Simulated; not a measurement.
# Ca2Cs2Se6Zn2, a composed functional: a self-consistent calculation at fixed positions

Program: an electronic-structure code (development build), plane waves with its own PAW datasets. The cell is a known structure type with other elements put in, then strained and with its atoms displaced. It was generated, and needn't be a real material.

## Input

Lengths are in Å, energies in eV and positions fractional. Keys for the starting density, mixing and convergence are left out.

```yaml
crystal:
  lattice:
    - [4.095669, -0.000415, 0.005713]
    - [2.048629, -7.846097, -0.005648]
    - [-0.015082, -0.01172, -10.80944]
  atoms:
    - { symbol: Ca, position: [0.006379, 0.017854, 0.996336] }
    - { symbol: Ca, position: [0.999589, 0.995999, 0.494397] }
    - { symbol: Cs, position: [0.773426, 0.501035, 0.760496] }
    - { symbol: Cs, position: [0.260149, 0.477965, 0.245472] }
    - { symbol: Se, position: [0.370248, 0.228975, 0.938842] }
    - { symbol: Se, position: [0.622705, 0.775297, 0.442004] }
    - { symbol: Se, position: [0.633486, 0.770456, 0.051877] }
    - { symbol: Se, position: [0.36363, 0.242977, 0.564611] }
    - { symbol: Se, position: [0.063263, 0.884562, 0.748073] }
    - { symbol: Se, position: [0.94116, 0.124375, 0.244836] }
    - { symbol: Zn, position: [0.460706, 0.100809, 0.753818] }
    - { symbol: Zn, position: [0.526778, 0.916667, 0.251667] }
kpoints:
  mp_grid: { grid: [5, 3, 2], shift: [0.0, 0.5, 0.0] }
magnetization:
  spin_polarized: false
scf:
  occupations: { method: gaussian, width: 0.0964 }
  lower_state_search: "off"
hamiltonian:
  pseudopotentials: { kind: paw }
  xc:
    exchange: { pbe: { weight: 1.0, kappa: 1.221, mu: 0.2178 } }
    correlation: lda
basis:
  ecutwfc: 420
```

## Result

- Free energy: -54946.0995 eV per cell, -4578.8416 eV per atom (its zero depends on the PAW datasets)
- Energy extrapolated to zero smearing: -54946.0748 eV per cell
- Valence electrons: 158
- k-points at the start of the run: 16
- Spin: not polarised

Electrons near each atom are the smooth valence density's integral over a sphere (radii in Å: Ca 1.40, Cs 1.40, Se 1.40, Zn 1.40). The spheres may overlap, only waves up to 11 Å⁻¹ are summed, and the values aren't ionic charges.

| Atom | Electrons |
|---|---|
| Ca 1 | 8.62 |
| Ca 2 | 8.58 |
| Cs 3 | 6.73 |
| Cs 4 | 6.71 |
| Se 5 | 15.26 |
| Se 6 | 15.16 |
| Se 7 | 15.04 |
| Se 8 | 15.10 |
| Se 9 | 15.05 |
| Se 10 | 15.12 |
| Zn 11 | 11.49 |
| Zn 12 | 11.35 |

Long-wave Fourier components of the smooth valence density, as its integral over the cell times exp(-iG·r), in electrons:

| h k l | d, Å | Re | Im |
|---|---|---|---|
| 0 0 1 | 10.809 | 1.57 | 1.33 |
| 0 1 0 | 7.846 | 50.7 | -3.55 |
| 0 1 1 | 6.356 | 12.4 | -2.33 |
| 0 1 -1 | 6.343 | -11.5 | -0.92 |
| 0 0 2 | 5.405 | -3.71 | 1.28 |
| 0 1 2 | 4.455 | -7.94 | 4.50 |
| 0 1 -2 | 4.446 | -5.03 | 1.82 |
| 1 1 0 | 3.963 | -22.5 | -1.04 |
| 1 0 0 | 3.963 | -15.7 | -1.92 |
| 0 2 0 | 3.923 | -17.6 | 1.82 |
| 1 0 -1 | 3.724 | -17.5 | 0.63 |
| 1 1 -1 | 3.724 | 17.0 | -0.77 |
| 1 1 1 | 3.718 | -18.6 | -2.27 |
| 1 0 1 | 3.717 | 17.9 | 1.14 |

This state isn't known to be the ground state.
